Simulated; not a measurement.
# Hf2Ru2, PBE: a self-consistent calculation at fixed positions

Program: an electronic-structure code (development build), plane waves with its own PAW datasets. The cell is a crystal's, with a point defect. It was generated, and needn't be a real material.

## Input

Lengths are in Å, energies in eV and positions fractional. Keys for the starting density, mixing and convergence are left out.

```yaml
crystal:
  lattice:
    - [6.612998, -0.079921, 0.046649]
    - [-0.03996, 3.225114, -0.044653]
    - [0.023324, -0.044653, 3.158607]
  atoms:
    - { symbol: Hf, position: [0.260432, 0.494643, 0.502596] }
    - { symbol: Ru, position: [0.752329, 0.519924, 0.498659] }
    - { symbol: Hf, position: [0.995858, 0.98599, 0.007213] }
    - { symbol: Ru, position: [0.482949, 0.982473, 0.995942] }
kpoints:
  mp_grid: { grid: [3, 6, 6], shift: [0.5, 0.5, 0.0] }
magnetization:
  spin_polarized: false
scf:
  occupations: { method: fermi_dirac }
  lower_state_search: "off"
hamiltonian:
  pseudopotentials: { kind: paw }
  xc: pbe
basis:
  ecutwfc: 420
```

## Result

- Free energy: -43200.2194 eV per cell, -10800.0549 eV per atom (its zero depends on the PAW datasets)
- Energy extrapolated to zero smearing: -43200.1488 eV per cell
- Valence electrons: 84
- k-points at the start of the run: 54
- Spin: not polarised

Electrons near each atom are the smooth valence density's integral over a sphere (radii in Å: Hf 1.40, Ru 1.40). The spheres may overlap, only waves up to 11 Å⁻¹ are summed, and the values aren't ionic charges.

| Atom | Electrons |
|---|---|
| Hf 1 | 24.46 |
| Ru 2 | 15.10 |
| Hf 3 | 24.37 |
| Ru 4 | 15.19 |

Long-wave Fourier components of the smooth valence density, as its integral over the cell times exp(-iG·r), in electrons:

| h k l | d, Å | Re | Im |
|---|---|---|---|
| 1 0 0 | 6.611 | 8.08 | -10.2 |
| 2 0 0 | 3.305 | -0.14 | 6.07 |
| 0 1 0 | 3.224 | -0.05 | 3.44 |
| 0 0 1 | 3.158 | -0.02 | -0.35 |
| 1 -1 0 | 2.925 | 10.4 | 6.61 |
| 1 1 0 | 2.870 | 6.96 | 7.62 |
| 1 0 1 | 2.865 | 9.02 | 6.01 |
| 1 0 -1 | 2.834 | 8.18 | 8.02 |
| 2 -1 0 | 2.336 | 42.9 | -1.40 |
| 2 0 1 | 2.299 | 42.0 | -0.43 |
| 0 1 -1 | 2.288 | 41.9 | 2.21 |
| 2 1 0 | 2.280 | 41.2 | 1.75 |
| 2 0 -1 | 2.268 | 41.4 | 0.80 |
| 0 1 1 | 2.225 | 40.6 | 0.94 |

This state isn't known to be the ground state.
